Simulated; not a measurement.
# Cu2C2O6, PBE +U: a self-consistent calculation at fixed positions

Program: an electronic-structure code (development build), plane waves with its own PAW datasets. The cell is strained, with displaced atoms. It was generated, and needn't be a real material.

## Input

Lengths are in Å, energies in eV and positions fractional. Keys for the starting density, mixing and convergence are left out.

```yaml
crystal:
  lattice:
    - [4.76312, 0.000369, 0.001382]
    - [-2.381241, 4.157508, -0.004404]
    - [0.001274, -2.776405, 5.112574]
  atoms:
    - { symbol: Cu, position: [0.997506, 0.007374, 0.004698] }
    - { symbol: Cu, position: [0.481295, 0.981587, 0.499] }
    - { symbol: C, position: [0.25622, 0.51374, 0.764552] }
    - { symbol: C, position: [0.73083, 0.469196, 0.246674] }
    - { symbol: O, position: [0.502308, 0.498284, 0.748611] }
    - { symbol: O, position: [0.224161, 0.769597, 0.733748] }
    - { symbol: O, position: [0.977925, 0.248782, 0.754092] }
    - { symbol: O, position: [0.489747, 0.472703, 0.249765] }
    - { symbol: O, position: [0.765424, 0.262129, 0.244772] }
    - { symbol: O, position: [0.023513, 0.766657, 0.251436] }
kpoints:
  mp_grid: { grid: [5, 5, 4], shift: [0.0, 0.5, 0.5] }
magnetization:
  spin_polarized: true
scf:
  occupations: { method: fermi_dirac }
hamiltonian:
  pseudopotentials: { kind: paw }
  xc: pbe
  hubbard:
    projectors: all-electron-ortho-atomic
    sites: [{ species: Cu, l: d, u_eff: 6.26 }]
basis:
  ecutwfc: 420
```

## Result

- Free energy: -17146.6606 eV per cell, -1714.6661 eV per atom (its zero depends on the PAW datasets)
- Energy extrapolated to zero smearing: -17146.6497 eV per cell
- Valence electrons: 82
- k-points at the start of the run: 50
- Spin: collinear
- Total spin moment of the cell: about 0.0 μB

Electrons near each atom are the smooth valence density's integral over a sphere (radii in Å: Cu 1.40, C 1.06, O 0.95). The spheres may overlap, only waves up to 11 Å⁻¹ are summed, and the values aren't ionic charges. The spin moments are the program's own, from other spheres that don't overlap.

| Atom | Electrons | Spin moment, μB |
|---|---|---|
| Cu 1 | 18.20 | -0.64 |
| Cu 2 | 18.19 | 0.63 |
| C 3 | 5.97 | 0.00 |
| C 4 | 7.24 | 0.00 |
| O 5 | 6.04 | 0.00 |
| O 6 | 5.81 | 0.00 |
| O 7 | 5.92 | 0.00 |
| O 8 | 6.17 | 0.01 |
| O 9 | 6.31 | -0.01 |
| O 10 | 5.78 | 0.01 |

Long-wave Fourier components of the smooth valence density, as its integral over the cell times exp(-iG·r), in electrons:

| h k l | d, Å | Re | Im |
|---|---|---|---|
| 0 0 1 | 5.110 | 0.00 | -0.67 |
| 0 1 -1 | 4.015 | 1.24 | -3.32 |
| 1 0 0 | 3.990 | 0.91 | -1.92 |
| 1 -1 0 | 3.989 | -0.99 | -1.15 |
| 0 1 0 | 3.652 | 17.1 | -0.11 |
| 1 -1 1 | 3.640 | 17.7 | 0.96 |
| 1 0 -1 | 3.639 | 18.2 | 2.44 |
| 0 1 -2 | 2.821 | 38.8 | 3.02 |
| 1 0 1 | 2.810 | 38.4 | 2.45 |
| 1 -1 -1 | 2.808 | 39.3 | 1.68 |
| 0 0 2 | 2.555 | -0.39 | -1.25 |
| 0 1 1 | 2.466 | -1.26 | -2.86 |
| 1 -1 2 | 2.464 | -0.11 | 2.32 |
| 1 0 -2 | 2.463 | -0.24 | -0.59 |

This state isn't known to be the ground state.
